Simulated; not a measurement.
# Bi2Ca2, PBE0: a self-consistent calculation at fixed positions

Program: an electronic-structure code (development build), plane waves with its own PAW datasets. The cell is a known structure type with other elements put in, at an estimated volume. It was generated, and needn't be a real material.

## Input

Lengths are in Å, energies in eV and positions fractional. Keys for the starting density, mixing and convergence are left out.

```yaml
crystal:
  lattice:
    - [4.902816, 0.0, 0.0]
    - [2.451408, -5.974636, 0.0]
    - [0.0, 0.0, -4.541309]
  atoms:
    - { symbol: Bi, position: [0.422, 0.156, 0.75] }
    - { symbol: Bi, position: [0.578, 0.844, 0.25] }
    - { symbol: Ca, position: [0.132, 0.736, 0.75] }
    - { symbol: Ca, position: [0.868, 0.264, 0.25] }
kpoints:
  mp_grid: { grid: [3, 2, 3], shift: [0, 0, 0] }
magnetization:
  spin_polarized: false
scf:
  occupations: { method: fermi_dirac }
hamiltonian:
  pseudopotentials: { kind: paw }
  xc: pbe0
basis:
  ecutwfc: 420
```

## Result

The hybrid ran on the mesh above. Its free energy and density were then corrected to a 4×3×4 mesh, by adding the change that a PBE run showed between the two meshes.

- Free energy: -28432.2215 eV per cell, -7108.0554 eV per atom (its zero depends on the PAW datasets)
- Valence electrons: 50
- k-points at the start of the run: 8
- Spin: not polarised

Electrons near each atom are the smooth valence density's integral over a sphere (radii in Å: Bi 1.40, Ca 1.40). The spheres may overlap, only waves up to 11 Å⁻¹ are summed, and the values aren't ionic charges.

| Atom | Electrons |
|---|---|
| Bi 1 | 12.99 |
| Bi 2 | 12.99 |
| Ca 3 | 8.33 |
| Ca 4 | 8.33 |

Long-wave Fourier components of the smooth valence density, as its integral over the cell times exp(-iG·r), in electrons:

| h k l | d, Å | Re | Im |
|---|---|---|---|
| 0 1 0 | 5.975 | 12.5 | 0.00 |
| 1 0 0 | 4.536 | -9.69 | 0.00 |
| 1 1 0 | 4.536 | -9.69 | 0.00 |
| 0 1 1 | 3.615 | 3.12 | 0.00 |
| 0 1 -1 | 3.615 | -3.12 | 0.00 |
| 1 0 1 | 3.209 | 16.5 | 0.00 |
| 1 0 -1 | 3.209 | -16.5 | 0.00 |
| 1 1 1 | 3.209 | -16.6 | 0.00 |
| 1 1 -1 | 3.209 | 16.6 | 0.00 |
| 1 2 0 | 3.091 | -10.6 | 0.00 |
| 1 -1 0 | 3.091 | -10.6 | 0.00 |
| 0 2 0 | 2.987 | -16.9 | 0.00 |
| 1 2 1 | 2.555 | -18.7 | 0.00 |
| 1 2 -1 | 2.555 | 18.7 | 0.00 |

This state isn't known to be the ground state.
